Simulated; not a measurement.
# ZnMg, a composed functional: a self-consistent calculation at fixed positions

Program: an electronic-structure code (development build), plane waves with its own PAW datasets. The cell is a known structure type with other elements put in, at an estimated volume. It was generated, and needn't be a real material.

## Input

Lengths are in Å, energies in eV and positions fractional. Keys for the starting density, mixing and convergence are left out.

```yaml
crystal:
  lattice:
    - [3.028424, 0.0, 0.0]
    - [0.0, 3.028424, 0.0]
    - [0.0, 0.0, 3.028424]
  atoms:
    - { symbol: Zn, position: [0.0, 0.0, 0.0] }
    - { symbol: Mg, position: [0.5, 0.5, 0.5] }
kpoints:
  mp_grid: { grid: [6, 6, 6], shift: [0.5, 0.5, 0.5] }
magnetization:
  spin_polarized: false
scf:
  occupations: { method: fermi_dirac, width: 0.0234 }
  lower_state_search: "off"
hamiltonian:
  pseudopotentials: { kind: paw }
  xc: { exchange: { b88: 0.63, slater: 0.37 }, correlation: pbe }
basis:
  ecutwfc: 420
```

## Result

- Free energy: -5197.8050 eV per cell, -2598.9025 eV per atom (its zero depends on the PAW datasets)
- Energy extrapolated to zero smearing: -5197.8015 eV per cell
- Valence electrons: 22
- k-points at the start of the run: 10
- Spin: not polarised

Electrons near each atom are the smooth valence density's integral over a sphere (radii in Å: Zn 1.40, Mg 1.40). The spheres may overlap, only waves up to 11 Å⁻¹ are summed, and the values aren't ionic charges.

| Atom | Electrons |
|---|---|
| Zn 1 | 11.58 |
| Mg 2 | 9.44 |

Long-wave Fourier components of the smooth valence density, as its integral over the cell times exp(-iG·r), in electrons:

| h k l | d, Å | Re | Im |
|---|---|---|---|
| 0 0 1 | 3.028 | 1.35 | 0.00 |
| 0 1 0 | 3.028 | 1.35 | 0.00 |
| 1 0 0 | 3.028 | 1.35 | 0.00 |
| 0 1 1 | 2.141 | 12.6 | 0.00 |
| 0 1 -1 | 2.141 | 12.6 | 0.00 |
| 1 0 1 | 2.141 | 12.6 | 0.00 |
| 1 0 -1 | 2.141 | 12.6 | 0.00 |
| 1 1 0 | 2.141 | 12.6 | 0.00 |
| 1 -1 0 | 2.141 | 12.6 | 0.00 |
| 1 1 1 | 1.748 | 0.34 | 0.00 |
| 1 1 -1 | 1.748 | 0.34 | 0.00 |
| 1 -1 1 | 1.748 | 0.34 | 0.00 |
| 1 -1 -1 | 1.748 | 0.34 | 0.00 |
| 0 0 2 | 1.514 | 9.47 | 0.00 |

This state isn't known to be the ground state.
